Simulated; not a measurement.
# Na2C2O6, a composed functional: a self-consistent calculation at fixed positions

Program: an electronic-structure code (development build), plane waves with its own PAW datasets. The cell is disordered. It was generated, and needn't be a real material.

## Input

Lengths are in Å, energies in eV and positions fractional. Keys for the starting density, mixing and convergence are left out.

```yaml
crystal:
  lattice:
    - [4.406277, 0.102691, -0.631814]
    - [-0.07599, 5.088468, 1.824988]
    - [0.081728, -4.117918, 4.030091]
  atoms:
    - { symbol: Na, position: [0.400549, 0.275875, 0.050041] }
    - { symbol: Na, position: [0.230897, 0.941657, 0.411445] }
    - { symbol: C, position: [0.685325, 0.755704, 0.137869] }
    - { symbol: C, position: [0.77539, 0.073483, 0.695535] }
    - { symbol: O, position: [0.143031, 0.431083, 0.465152] }
    - { symbol: O, position: [0.766385, 0.255871, 0.466934] }
    - { symbol: O, position: [0.858709, 0.98193, 0.989123] }
    - { symbol: O, position: [0.936888, 0.729907, 0.658336] }
    - { symbol: O, position: [0.29373, 0.748523, 0.89504] }
    - { symbol: O, position: [0.513517, 0.65432, 0.609211] }
kpoints:
  mp_grid: { grid: [4, 4, 4], shift: [0.0, 0.5, 0.0] }
magnetization:
  spin_polarized: false
scf:
  occupations: { method: fermi_dirac }
  lower_state_search: "off"
hamiltonian:
  pseudopotentials: { kind: paw }
  xc: { exchange: rpbe, correlation: vwn5 }
basis:
  ecutwfc: 420
```

## Result

- Free energy: -6951.4343 eV per cell, -695.1434 eV per atom (its zero depends on the PAW datasets)
- Energy extrapolated to zero smearing: -6951.3676 eV per cell
- Valence electrons: 62
- k-points at the start of the run: 32
- Spin: not polarised

Electrons near each atom are the smooth valence density's integral over a sphere (radii in Å: Na 1.40, C 1.06, O 0.95). The spheres may overlap, only waves up to 11 Å⁻¹ are summed, and the values aren't ionic charges.

| Atom | Electrons |
|---|---|
| Na 1 | 8.20 |
| Na 2 | 8.26 |
| C 3 | 3.03 |
| C 4 | 3.10 |
| O 5 | 5.34 |
| O 6 | 5.32 |
| O 7 | 5.38 |
| O 8 | 5.31 |
| O 9 | 5.31 |
| O 10 | 5.28 |

Long-wave Fourier components of the smooth valence density, as its integral over the cell times exp(-iG·r), in electrons:

| h k l | d, Å | Re | Im |
|---|---|---|---|
| 0 0 1 | 5.138 | -6.16 | 3.22 |
| 0 1 0 | 4.842 | 5.41 | 4.73 |
| 0 1 -1 | 4.720 | 13.9 | 0.86 |
| 1 0 0 | 4.410 | -0.71 | -3.68 |
| 1 0 -1 | 3.590 | -2.42 | -1.27 |
| 1 -1 0 | 3.425 | 1.86 | 0.30 |
| 1 1 -1 | 3.271 | 1.28 | 7.60 |
| 1 -1 1 | 3.175 | 5.04 | -1.27 |
| 1 0 1 | 3.146 | -11.1 | 1.94 |
| 1 1 0 | 3.117 | 6.50 | 4.97 |
| 0 1 1 | 2.934 | -4.42 | -3.74 |
| 0 1 -2 | 2.853 | 0.02 | -15.1 |
| 0 2 -1 | 2.700 | -14.0 | 3.80 |
| 1 -1 -1 | 2.608 | 13.0 | 1.36 |

This state isn't known to be the ground state.
